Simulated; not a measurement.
# Ba2CoO6W, r2SCAN with spin-orbit coupling: a self-consistent calculation at fixed positions

Program: an electronic-structure code (development build), plane waves with its own PAW datasets. The cell is strained, with displaced atoms. It was generated, and needn't be a real material.

## Input

Lengths are in Å, energies in eV and positions fractional. Keys for the starting density, mixing and convergence are left out.

```yaml
crystal:
  lattice:
    - [0.022715, 4.170457, 4.177572]
    - [4.112978, 0.056793, 4.143493]
    - [3.9649, 3.988301, 0.204871]
  atoms:
    - { symbol: Ba, position: [0.22193, 0.256473, 0.230692] }
    - { symbol: Ba, position: [0.738476, 0.769459, 0.741654] }
    - { symbol: Co, position: [0.983261, 0.033528, 0.997644] }
    - { symbol: O, position: [0.752636, 0.287622, 0.235204] }
    - { symbol: O, position: [0.297016, 0.732587, 0.262297] }
    - { symbol: O, position: [0.271039, 0.751635, 0.725794] }
    - { symbol: O, position: [0.720562, 0.290013, 0.732192] }
    - { symbol: O, position: [0.268507, 0.284726, 0.707287] }
    - { symbol: O, position: [0.733993, 0.720977, 0.275148] }
    - { symbol: W, position: [0.504445, 0.522808, 0.490601] }
kpoints:
  mp_grid: { grid: [4, 4, 4], shift: [0.5, 0.5, 0.5] }
magnetization:
  noncollinear: true
  spin_orbit: true
scf:
  occupations: { method: fermi_dirac, width: 0.0126 }
hamiltonian:
  pseudopotentials: { kind: paw_fr }
  xc: r2scan
basis:
  ecutwfc: 500
```

## Result

- Free energy: -30823.8275 eV per cell, -3082.3828 eV per atom (its zero depends on the PAW datasets)
- Energy extrapolated to zero smearing: -30823.8252 eV per cell
- Valence electrons: 87
- k-points at the start of the run: 32
- Spin: spinor wavefunctions, with every site's spin moment under 0.01 μB

Electrons near each atom are the smooth valence density's integral over a sphere (radii in Å: Ba 1.40, Co 1.39, O 0.95, W 1.40). The spheres may overlap, only waves up to 11 Å⁻¹ are summed, and the values aren't ionic charges.

| Atom | Electrons |
|---|---|
| Ba 1 | 7.42 |
| Ba 2 | 7.40 |
| Co 3 | 16.32 |
| O 4 | 5.78 |
| O 5 | 5.87 |
| O 6 | 5.80 |
| O 7 | 5.82 |
| O 8 | 5.76 |
| O 9 | 5.91 |
| W 10 | 14.46 |

Long-wave Fourier components of the smooth valence density, as its integral over the cell times exp(-iG·r), in electrons:

| h k l | d, Å | Re | Im |
|---|---|---|---|
| 1 1 1 | 4.777 | -0.72 | -0.22 |
| 1 0 0 | 4.742 | 0.65 | 2.07 |
| 0 1 0 | 4.691 | -0.55 | -1.43 |
| 0 0 1 | 4.465 | 1.44 | -0.47 |
| 1 1 0 | 4.050 | 23.2 | -6.64 |
| 1 0 1 | 4.044 | 23.9 | 1.13 |
| 0 1 1 | 4.023 | 22.9 | -3.74 |
| 2 1 1 | 2.951 | 17.5 | 0.67 |
| 1 2 1 | 2.919 | 16.5 | -5.10 |
| 1 -1 0 | 2.900 | 16.8 | 5.49 |
| 1 1 2 | 2.806 | 16.0 | 1.09 |
| 1 0 -1 | 2.794 | 16.4 | 2.34 |
| 0 1 -1 | 2.780 | 16.1 | -5.78 |
| 2 2 1 | 2.505 | 7.05 | 0.29 |

A later search on this cell and these settings reached a state 170 meV per atom lower, so the state above isn't the ground state.
